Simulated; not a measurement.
# Cs3Hg2O4, a composed functional: a self-consistent calculation at fixed positions

Program: an electronic-structure code (development build), plane waves with its own PAW datasets. The cell is a crystal's, with a point defect. It was generated, and needn't be a real material.

## Input

Lengths are in Å, energies in eV and positions fractional. Keys for the starting density, mixing and convergence are left out.

```yaml
crystal:
  lattice:
    - [-0.003792, 8.557998, 0.100398]
    - [4.234176, -0.001896, -0.061252]
    - [2.22436, 2.04986, -7.450512]
  atoms:
    - { symbol: Cs, position: [0.162988, 0.33841, 0.331403] }
    - { symbol: Cs, position: [0.333739, 0.679672, 0.692768] }
    - { symbol: Cs, position: [0.837222, 0.65463, 0.665518] }
    - { symbol: Hg, position: [0.998149, 0.022293, 0.025239] }
    - { symbol: Hg, position: [0.516066, 0.002392, 0.006774] }
    - { symbol: O, position: [0.105421, 0.085081, 0.752041] }
    - { symbol: O, position: [0.591485, 0.070024, 0.714915] }
    - { symbol: O, position: [0.401164, 0.881327, 0.268384] }
    - { symbol: O, position: [0.916993, 0.85157, 0.30035] }
kpoints:
  mp_grid: { grid: [2, 5, 3], shift: [0.0, 0.5, 0.5] }
magnetization:
  spin_polarized: false
scf:
  occupations: { method: fermi_dirac, width: 0.0513 }
  lower_state_search: "off"
hamiltonian:
  pseudopotentials: { kind: paw }
  xc: { exchange: { slater: 0.76, pbe: 0.24 }, correlation: lda }
basis:
  ecutwfc: 420
```

## Result

- Free energy: -46145.7337 eV per cell, -5127.3037 eV per atom (its zero depends on the PAW datasets)
- Energy extrapolated to zero smearing: -46145.6863 eV per cell
- Valence electrons: 91
- k-points at the start of the run: 16
- Spin: not polarised

Electrons near each atom are the smooth valence density's integral over a sphere (radii in Å: Cs 1.40, Hg 1.40, O 0.95). The spheres may overlap, only waves up to 11 Å⁻¹ are summed, and the values aren't ionic charges.

| Atom | Electrons |
|---|---|
| Cs 1 | 6.70 |
| Cs 2 | 6.71 |
| Cs 3 | 6.70 |
| Hg 4 | 18.63 |
| Hg 5 | 18.62 |
| O 6 | 5.47 |
| O 7 | 5.41 |
| O 8 | 5.47 |
| O 9 | 5.45 |

Long-wave Fourier components of the smooth valence density, as its integral over the cell times exp(-iG·r), in electrons:

| h k l | d, Å | Re | Im |
|---|---|---|---|
| 1 0 0 | 8.275 | 4.15 | -5.31 |
| 0 0 1 | 7.441 | 22.6 | 3.26 |
| 1 0 1 | 6.405 | -6.83 | -2.84 |
| 1 0 -1 | 4.942 | 1.86 | 7.14 |
| 2 0 0 | 4.138 | 31.2 | 1.09 |
| 0 1 1 | 4.103 | 32.0 | -7.87 |
| 2 0 1 | 4.086 | 39.0 | -11.2 |
| 0 1 0 | 4.041 | 39.0 | 4.63 |
| 1 0 2 | 3.772 | 3.57 | 7.73 |
| 1 1 1 | 3.770 | 3.85 | 0.17 |
| 1 -1 0 | 3.747 | 0.79 | 5.53 |
| 0 0 2 | 3.720 | 1.49 | -6.36 |
| 1 -1 -1 | 3.588 | -3.24 | 5.82 |
| 1 1 0 | 3.525 | -5.21 | -1.05 |

This state isn't known to be the ground state.
